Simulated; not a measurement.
# SnMnF6, PBE +U with spin-orbit coupling: a self-consistent calculation at fixed positions

Program: an electronic-structure code (development build), plane waves with its own PAW datasets. The cell is strained, with displaced atoms. It was generated, and needn't be a real material.

## Input

Lengths are in Å, energies in eV and positions fractional. Keys for the starting density, mixing and convergence are left out.

```yaml
crystal:
  lattice:
    - [2.655675, 4.584075, 0.042553]
    - [-2.610278, 4.557865, 0.104754]
    - [-0.069308, -2.973238, 4.632662]
  atoms:
    - { symbol: Sn, position: [0.979183, 0.007007, 0.992688] }
    - { symbol: Mn, position: [0.48469, 0.4838, 0.479915], spin: 4.5, spin_axis: [-0.28698, 0.58909, -0.75539] }
    - { symbol: F, position: [0.368933, 0.805885, 0.240104] }
    - { symbol: F, position: [0.050489, 0.385102, 0.26269] }
    - { symbol: F, position: [0.789389, 0.991229, 0.266023] }
    - { symbol: F, position: [0.603906, 0.226956, 0.795498] }
    - { symbol: F, position: [0.998284, 0.573324, 0.72751] }
    - { symbol: F, position: [0.244448, 0.979254, 0.79631] }
kpoints:
  mp_grid: { grid: [4, 4, 4], shift: [0.0, 0.0, 0.0] }
magnetization:
  noncollinear: true
  spin_orbit: true
scf:
  occupations: { method: fermi_dirac, width: 0.0183 }
hamiltonian:
  pseudopotentials: { kind: paw_fr }
  xc: pbe
  hubbard:
    projectors: all-electron-ortho-atomic
    sites: [{ species: Mn, l: d, u_eff: 2.44 }]
basis:
  ecutwfc: 420
```

## Result

- Free energy: -14776.0321 eV per cell, -1847.0040 eV per atom (its zero depends on the PAW datasets)
- Energy extrapolated to zero smearing: -14776.0321 eV per cell
- Valence electrons: 71
- k-points at the start of the run: 64
- Spin: spinor wavefunctions
- Total spin moment of the cell: about (-1.4, 2.9, -3.8) μB

Electrons near each atom are the smooth valence density's integral over a sphere (radii in Å: Sn 1.40, Mn 1.40, F 0.96). The spheres may overlap, only waves up to 11 Å⁻¹ are summed, and the values aren't ionic charges. The spin moments are the program's own, under a smooth weight round each atom that overlaps its neighbours', so an atom can show some of a neighbour's spin and they needn't add up to the total.

| Atom | Electrons | Spin moment (x, y, z), μB |
|---|---|---|
| Sn 1 | 12.97 | 0.00, 0.00, -0.01 |
| Mn 2 | 13.43 | -1.26, 2.58, -3.31 |
| F 3 | 6.74 | -0.02, 0.05, -0.06 |
| F 4 | 6.73 | -0.03, 0.05, -0.07 |
| F 5 | 6.65 | -0.02, 0.04, -0.04 |
| F 6 | 6.79 | -0.02, 0.04, -0.05 |
| F 7 | 6.67 | -0.01, 0.01, -0.02 |
| F 8 | 6.68 | -0.01, 0.02, -0.03 |

Eigenvalues of the Hubbard occupation matrices (spin and orbital together):

- Mn 2 3d: 0.01 0.01 0.01 0.05 0.05 1.00 1.00 1.00 1.00 1.00

Long-wave Fourier components of the smooth valence density, as its integral over the cell times exp(-iG·r), in electrons:

| h k l | d, Å | Re | Im |
|---|---|---|---|
| 0 0 1 | 4.679 | 0.28 | -1.62 |
| 0 1 0 | 4.367 | 3.49 | -2.13 |
| 1 0 0 | 4.351 | 2.93 | -2.77 |
| 1 1 -1 | 4.304 | 4.49 | -1.87 |
| 1 1 0 | 3.887 | 17.5 | 3.17 |
| 1 0 -1 | 3.845 | 16.0 | 0.49 |
| 0 1 -1 | 3.751 | 18.9 | 0.06 |
| 0 1 1 | 2.827 | 23.3 | -0.84 |
| 1 0 1 | 2.780 | 15.9 | 0.96 |
| 1 1 -2 | 2.741 | 20.5 | -2.99 |
| 2 1 -1 | 2.649 | 11.1 | 0.89 |
| 1 -1 0 | 2.632 | 2.19 | 1.45 |
| 1 2 -1 | 2.625 | -2.59 | -1.66 |
| 1 1 1 | 2.427 | -3.10 | -2.98 |

This state isn't known to be the ground state.
